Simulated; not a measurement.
# Ru3Cd, PBE: a self-consistent calculation at fixed positions

Program: an electronic-structure code (development build), plane waves with its own PAW datasets. The cell is a known structure type with other elements put in, then strained and with its atoms displaced. It was generated, and needn't be a real material.

## Input

Lengths are in Å, energies in eV and positions fractional. Keys for the starting density, mixing and convergence are left out.

```yaml
crystal:
  lattice:
    - [3.988436, 0.007592, -0.104997]
    - [0.007592, 4.039651, 0.134146]
    - [-0.104997, 0.134146, 3.970041]
  atoms:
    - { symbol: Ru, position: [0.014628, 0.509951, 0.505938] }
    - { symbol: Ru, position: [0.516215, 0.051935, 0.51406] }
    - { symbol: Ru, position: [0.4988, 0.509249, 0.990121] }
    - { symbol: Cd, position: [0.022515, 0.984434, 0.015919] }
kpoints:
  mp_grid: { grid: [5, 5, 5], shift: [0.0, 0.0, 0.0] }
magnetization:
  spin_polarized: false
scf:
  occupations: { method: fermi_dirac, width: 0.0392 }
  lower_state_search: "off"
hamiltonian:
  pseudopotentials: { kind: paw }
  xc: pbe
basis:
  ecutwfc: 420
```

## Result

- Free energy: -25888.0518 eV per cell, -6472.0130 eV per atom (its zero depends on the PAW datasets)
- Energy extrapolated to zero smearing: -25888.0300 eV per cell
- Valence electrons: 68
- k-points at the start of the run: 63
- Spin: not polarised

Electrons near each atom are the smooth valence density's integral over a sphere (radii in Å: Ru 1.40, Cd 1.40). The spheres may overlap, only waves up to 11 Å⁻¹ are summed, and the values aren't ionic charges.

| Atom | Electrons |
|---|---|
| Ru 1 | 15.06 |
| Ru 2 | 15.06 |
| Ru 3 | 15.06 |
| Cd 4 | 19.11 |

Long-wave Fourier components of the smooth valence density, as its integral over the cell times exp(-iG·r), in electrons:

| h k l | d, Å | Re | Im |
|---|---|---|---|
| 0 1 0 | 4.033 | 3.22 | -0.85 |
| 1 0 0 | 3.984 | 3.74 | -2.19 |
| 0 0 1 | 3.959 | 3.83 | 0.65 |
| 0 1 1 | 2.925 | 4.59 | 2.80 |
| 1 0 -1 | 2.886 | 3.85 | 0.35 |
| 1 1 0 | 2.844 | 4.73 | 4.21 |
| 1 -1 0 | 2.825 | 3.65 | -4.22 |
| 1 0 1 | 2.737 | 3.35 | -4.16 |
| 0 1 -1 | 2.735 | 3.85 | 5.41 |
| 1 -1 -1 | 2.398 | 33.3 | 0.84 |
| 1 1 1 | 2.320 | 31.2 | -6.38 |
| 1 1 -1 | 2.299 | 31.5 | -3.37 |
| 1 -1 1 | 2.213 | 29.8 | -2.13 |
| 0 2 0 | 2.016 | 25.3 | -3.17 |

This state isn't known to be the ground state.
